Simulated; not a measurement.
# VK3O8C, a composed functional: a self-consistent calculation at fixed positions

Program: an electronic-structure code (development build), plane waves with its own PAW datasets. The cell is strained, with displaced atoms. It was generated, and needn't be a real material.

## Input

Lengths are in Å, energies in eV and positions fractional. Keys for the starting density, mixing and convergence are left out.

```yaml
crystal:
  lattice:
    - [4.5238713, 4.62919543, -0.01580341]
    - [4.40799908, -4.51702484, 0.00220867]
    - [3.02558034, 0.04701952, -4.61621582]
  atoms:
    - { symbol: V, position: [0.43049923, 0.4122488, 0.79401637] }
    - { symbol: K, position: [0.9996289, 0.01050942, 0.71417984] }
    - { symbol: K, position: [0.77176888, 0.33010683, 0.13709126] }
    - { symbol: K, position: [0.33244891, 0.7888462, 0.14751705] }
    - { symbol: O, position: [0.29146314, 0.29605845, 0.1509595] }
    - { symbol: O, position: [0.65614785, 0.65832776, 0.73419893] }
    - { symbol: O, position: [0.6556209, 0.67523457, 0.33692878] }
    - { symbol: O, position: [0.92746552, 0.94537947, 0.2847424] }
    - { symbol: O, position: [0.43982884, 0.16187922, 0.71301975] }
    - { symbol: O, position: [0.17202083, 0.45323828, 0.70310344] }
    - { symbol: O, position: [0.64281272, 0.22541333, 0.74386895] }
    - { symbol: O, position: [0.22652409, 0.6389567, 0.74058036] }
    - { symbol: C, position: [0.75908443, 0.75740035, 0.43988235] }
kpoints:
  mp_grid: { grid: [3, 3, 4], shift: [0.5, 0.0, 0.5] }
magnetization:
  spin_polarized: false
scf:
  occupations: { method: cold, width: 0.0409 }
  lower_state_search: "off"
hamiltonian:
  pseudopotentials: { kind: paw }
  xc: { exchange: r2scan, correlation: pbe }
basis:
  ecutwfc: 500
```

## Result

- Free energy: -12346.7976 eV per cell, -949.7537 eV per atom (its zero depends on the PAW datasets)
- Energy extrapolated to zero smearing: -12346.7976 eV per cell
- Valence electrons: 92
- k-points at the start of the run: 18
- Spin: not polarised

Electrons near each atom are the smooth valence density's integral over a sphere (radii in Å: V 1.40, K 1.40, O 0.95, C 1.06). The spheres may overlap, only waves up to 11 Å⁻¹ are summed, and the values aren't ionic charges.

| Atom | Electrons |
|---|---|
| V 1 | 14.50 |
| K 2 | 7.84 |
| K 3 | 7.87 |
| K 4 | 7.88 |
| O 5 | 5.72 |
| O 6 | 5.96 |
| O 7 | 6.07 |
| O 8 | 5.91 |
| O 9 | 5.79 |
| O 10 | 5.95 |
| O 11 | 5.78 |
| O 12 | 5.94 |
| C 13 | 5.75 |

Long-wave Fourier components of the smooth valence density, as its integral over the cell times exp(-iG·r), in electrons:

| h k l | d, Å | Re | Im |
|---|---|---|---|
| 1 0 0 | 5.836 | -13.0 | -2.40 |
| 0 1 0 | 5.728 | -10.7 | -3.75 |
| 1 0 1 | 4.753 | 5.43 | -16.9 |
| 0 1 1 | 4.675 | 7.00 | -18.9 |
| 0 0 1 | 4.612 | 2.54 | 16.7 |
| 1 -1 0 | 4.572 | 17.4 | 0.34 |
| 1 1 1 | 4.264 | -12.8 | 2.77 |
| 1 1 0 | 3.731 | 11.8 | 10.9 |
| 1 -1 1 | 3.253 | -6.29 | 1.93 |
| 1 -1 -1 | 3.240 | -8.87 | -4.72 |
| 2 0 1 | 3.158 | 6.57 | 21.8 |
| 0 2 1 | 3.080 | 7.32 | 21.6 |
| 1 0 -1 | 3.036 | -12.3 | 2.39 |
| 0 1 -1 | 3.026 | -12.8 | 1.69 |

This state isn't known to be the ground state.
